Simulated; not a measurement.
# Au2Rh4S8, PBE: a self-consistent calculation at fixed positions

Program: an electronic-structure code (development build), plane waves with its own PAW datasets. The cell is a known structure type with other elements put in, then strained and with its atoms displaced. It was generated, and needn't be a real material.

## Input

Lengths are in Å, energies in eV and positions fractional. Keys for the starting density, mixing and convergence are left out.

```yaml
crystal:
  lattice:
    - [0.024745, 4.939066, 4.924573]
    - [4.966565, -0.028064, 4.977382]
    - [4.93093, 4.95624, 0.007571]
  atoms:
    - { symbol: Au, position: [0.019965, 0.98708, 0.003183] }
    - { symbol: Au, position: [0.252106, 0.237701, 0.199906] }
    - { symbol: Rh, position: [0.668543, 0.619688, 0.588099] }
    - { symbol: Rh, position: [0.14093, 0.613739, 0.612965] }
    - { symbol: Rh, position: [0.645944, 0.619391, 0.121467] }
    - { symbol: Rh, position: [0.654534, 0.123108, 0.638978] }
    - { symbol: S, position: [0.406962, 0.355837, 0.385077] }
    - { symbol: S, position: [0.432512, 0.829501, 0.836329] }
    - { symbol: S, position: [0.386044, 0.419158, 0.816687] }
    - { symbol: S, position: [0.878836, 0.413433, 0.877578] }
    - { symbol: S, position: [0.834103, 0.341933, 0.418963] }
    - { symbol: S, position: [0.840284, 0.858265, 0.890942] }
    - { symbol: S, position: [0.409602, 0.838093, 0.400485] }
    - { symbol: S, position: [0.914389, 0.814142, 0.397494] }
kpoints:
  mp_grid: { grid: [3, 3, 3], shift: [0.0, 0.5, 0.5] }
magnetization:
  spin_polarized: false
scf:
  occupations: { method: fermi_dirac }
  lower_state_search: "off"
hamiltonian:
  pseudopotentials: { kind: paw }
  xc: pbe
basis:
  ecutwfc: 420
```

## Result

- Free energy: -59128.4021 eV per cell, -4223.4573 eV per atom (its zero depends on the PAW datasets)
- Energy extrapolated to zero smearing: -59128.2730 eV per cell
- Valence electrons: 154
- k-points at the start of the run: 14
- Spin: not polarised

Electrons near each atom are the smooth valence density's integral over a sphere (radii in Å: Au 1.40, Rh 1.40, S 1.32). The spheres may overlap, only waves up to 11 Å⁻¹ are summed, and the values aren't ionic charges.

| Atom | Electrons |
|---|---|
| Au 1 | 18.05 |
| Au 2 | 18.05 |
| Rh 3 | 16.87 |
| Rh 4 | 16.69 |
| Rh 5 | 16.65 |
| Rh 6 | 16.82 |
| S 7 | 5.32 |
| S 8 | 5.50 |
| S 9 | 5.73 |
| S 10 | 5.58 |
| S 11 | 6.01 |
| S 12 | 5.73 |
| S 13 | 5.58 |
| S 14 | 5.77 |

Long-wave Fourier components of the smooth valence density, as its integral over the cell times exp(-iG·r), in electrons:

| h k l | d, Å | Re | Im |
|---|---|---|---|
| 0 1 0 | 5.759 | -8.65 | 8.26 |
| 1 1 1 | 5.715 | -14.9 | -5.21 |
| 0 0 1 | 5.704 | -4.93 | 6.13 |
| 1 0 0 | 5.677 | -2.54 | 10.4 |
| 1 0 1 | 4.962 | -0.53 | -6.38 |
| 1 1 0 | 4.947 | -1.46 | -1.34 |
| 0 1 1 | 4.936 | 5.62 | -4.74 |
| 0 1 -1 | 3.519 | 26.6 | -2.84 |
| 1 2 1 | 3.516 | 25.0 | 13.1 |
| 1 -1 0 | 3.503 | 25.8 | -4.49 |
| 1 1 2 | 3.496 | 22.4 | 1.25 |
| 2 1 1 | 3.487 | 24.5 | -5.55 |
| 1 0 -1 | 3.473 | 25.3 | -6.40 |
| 1 -1 1 | 3.002 | 23.7 | -30.1 |

This state isn't known to be the ground state.
